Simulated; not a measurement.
# CdNi3N, PBE +U: a self-consistent calculation at fixed positions

Program: an electronic-structure code (development build), plane waves with its own PAW datasets. The cell is a slab in vacuum. It was generated, and needn't be a real material.

## Input

Lengths are in Å, energies in eV and positions fractional. Keys for the starting density, mixing and convergence are left out.

```yaml
crystal:
  lattice:
    - [3.958219, 0.0, 0.0]
    - [0.02374, -3.941084, 0.0]
    - [0.0, 0.0, 15.11082]
  atoms:
    - { symbol: Cd, position: [0.921347, 0.007356, 0.059758] }
    - { symbol: Ni, position: [0.483868, 0.537629, 0.059506] }
    - { symbol: Ni, position: [0.533223, 0.051918, 0.189362] }
    - { symbol: Ni, position: [0.924308, 0.522911, 0.183862] }
    - { symbol: "N", position: [0.485127, 0.448156, 0.19272] }
kpoints:
  mp_grid: { grid: [5, 5, 1], shift: [0.5, 0.5, 0.0] }
magnetization:
  spin_polarized: false
scf:
  occupations: { method: cold, width: 0.0266 }
  lower_state_search: "off"
hamiltonian:
  pseudopotentials: { kind: paw }
  xc: pbe
  hubbard:
    projectors: all-electron-ortho-atomic
    sites: [{ species: Ni, l: d, u_eff: 6.76 }]
basis:
  ecutwfc: 420
```

## Result

- Free energy: -26144.9964 eV per cell, -5228.9993 eV per atom (its zero depends on the PAW datasets)
- Energy extrapolated to zero smearing: -26144.9960 eV per cell
- Valence electrons: 79
- k-points at the start of the run: 13
- Spin: not polarised

Electrons near each atom are the smooth valence density's integral over a sphere (radii in Å: Cd 1.40, Ni 1.38, N 1.02). The spheres may overlap, only waves up to 11 Å⁻¹ are summed, and the values aren't ionic charges.

| Atom | Electrons |
|---|---|
| Cd 1 | 18.77 |
| Ni 2 | 17.55 |
| Ni 3 | 18.45 |
| Ni 4 | 18.01 |
| N 5 | 5.13 |

Eigenvalues of the Hubbard occupation matrices (for one spin):

- Ni 2 3d: 0.79 0.93 0.95 0.96 0.97
- Ni 3 3d: 0.66 0.91 0.94 0.98 0.98
- Ni 4 3d: 0.71 0.91 0.94 0.97 0.97

Long-wave Fourier components of the smooth valence density, as its integral over the cell times exp(-iG·r), in electrons:

| h k l | d, Å | Re | Im |
|---|---|---|---|
| 0 0 1 | 15.111 | 50.3 | -51.0 |
| 0 0 2 | 7.555 | -1.31 | -51.9 |
| 0 0 3 | 5.037 | -19.5 | -16.2 |
| 1 0 0 | 3.958 | -6.64 | 15.7 |
| 0 1 0 | 3.941 | -3.64 | -1.13 |
| 1 0 1 | 3.829 | 8.25 | 14.7 |
| 1 0 -1 | 3.829 | -13.8 | 3.73 |
| 0 1 1 | 3.813 | -4.02 | 4.85 |
| 0 1 -1 | 3.813 | 1.30 | -2.31 |
| 0 0 4 | 3.778 | 1.85 | 3.28 |
| 1 0 2 | 3.506 | 13.8 | 1.30 |
| 1 0 -2 | 3.506 | -7.50 | -6.10 |
| 0 1 2 | 3.494 | 2.11 | 7.96 |
| 0 1 -2 | 3.494 | 3.33 | 1.87 |

This state isn't known to be the ground state.
